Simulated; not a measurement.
# BaSm2O5Co, PBE: a self-consistent calculation at fixed positions

Program: an electronic-structure code (development build), plane waves with its own PAW datasets. The cell is a crystal's, with a point defect. It was generated, and needn't be a real material.

## Input

Lengths are in Å, energies in eV and positions fractional. Keys for the starting density, mixing and convergence are left out.

```yaml
crystal:
  lattice:
    - [0.009163, 5.996111, -0.002894]
    - [3.835566, 0.00588, 0.017584]
    - [1.895201, 3.003865, -5.96989]
  atoms:
    - { symbol: Ba, position: [0.064777, 0.9738, 0.967975] }
    - { symbol: Sm, position: [0.706391, 0.213404, 0.607219] }
    - { symbol: Sm, position: [0.307877, 0.775137, 0.417001] }
    - { symbol: O, position: [0.520283, 0.527584, 0.967082] }
    - { symbol: O, position: [0.512239, 0.983718, 0.993017] }
    - { symbol: O, position: [0.128244, 0.316329, 0.284659] }
    - { symbol: Co, position: [0.627225, 0.340321, 0.280427] }
    - { symbol: O, position: [0.886403, 0.611626, 0.725839] }
    - { symbol: O, position: [0.405716, 0.649611, 0.710527] }
kpoints:
  mp_grid: { grid: [4, 5, 3], shift: [0.0, 0.0, 0.5] }
magnetization:
  spin_polarized: false
scf:
  occupations: { method: fermi_dirac }
  lower_state_search: "off"
hamiltonian:
  pseudopotentials: { kind: paw }
  xc: pbe
basis:
  ecutwfc: 420
```

## Result

- Free energy: -30392.2901 eV per cell, -3376.9211 eV per atom (its zero depends on the PAW datasets)
- Energy extrapolated to zero smearing: -30391.6187 eV per cell
- Valence electrons: 89
- k-points at the start of the run: 31
- Spin: not polarised

Electrons near each atom are the smooth valence density's integral over a sphere (radii in Å: Ba 1.40, Sm 1.40, O 0.95, Co 1.39). The spheres may overlap, only waves up to 11 Å⁻¹ are summed, and the values aren't ionic charges.

| Atom | Electrons |
|---|---|
| Ba 1 | 7.40 |
| Sm 2 | 13.81 |
| Sm 3 | 13.86 |
| O 4 | 5.30 |
| O 5 | 5.47 |
| O 6 | 5.50 |
| Co 7 | 16.62 |
| O 8 | 5.53 |
| O 9 | 5.59 |

Long-wave Fourier components of the smooth valence density, as its integral over the cell times exp(-iG·r), in electrons:

| h k l | d, Å | Re | Im |
|---|---|---|---|
| 0 0 1 | 5.977 | -10.1 | -5.33 |
| 1 0 1 | 5.362 | -3.18 | 4.57 |
| 1 0 0 | 5.357 | -19.9 | 6.24 |
| 0 1 0 | 3.662 | -7.51 | -6.73 |
| 0 1 1 | 3.642 | -7.41 | 6.22 |
| 1 0 2 | 3.320 | 12.3 | -11.8 |
| 1 0 -1 | 3.317 | 5.53 | -6.37 |
| 1 1 1 | 3.236 | -13.9 | -7.65 |
| 1 -1 0 | 3.227 | -16.9 | -7.89 |
| 2 0 1 | 2.998 | 2.68 | -1.02 |
| 0 0 2 | 2.989 | -6.20 | 5.80 |
| 1 1 0 | 2.854 | 24.8 | -2.63 |
| 1 -1 1 | 2.849 | 9.68 | -0.17 |
| 1 1 2 | 2.837 | 7.63 | 1.05 |

This state isn't known to be the ground state.
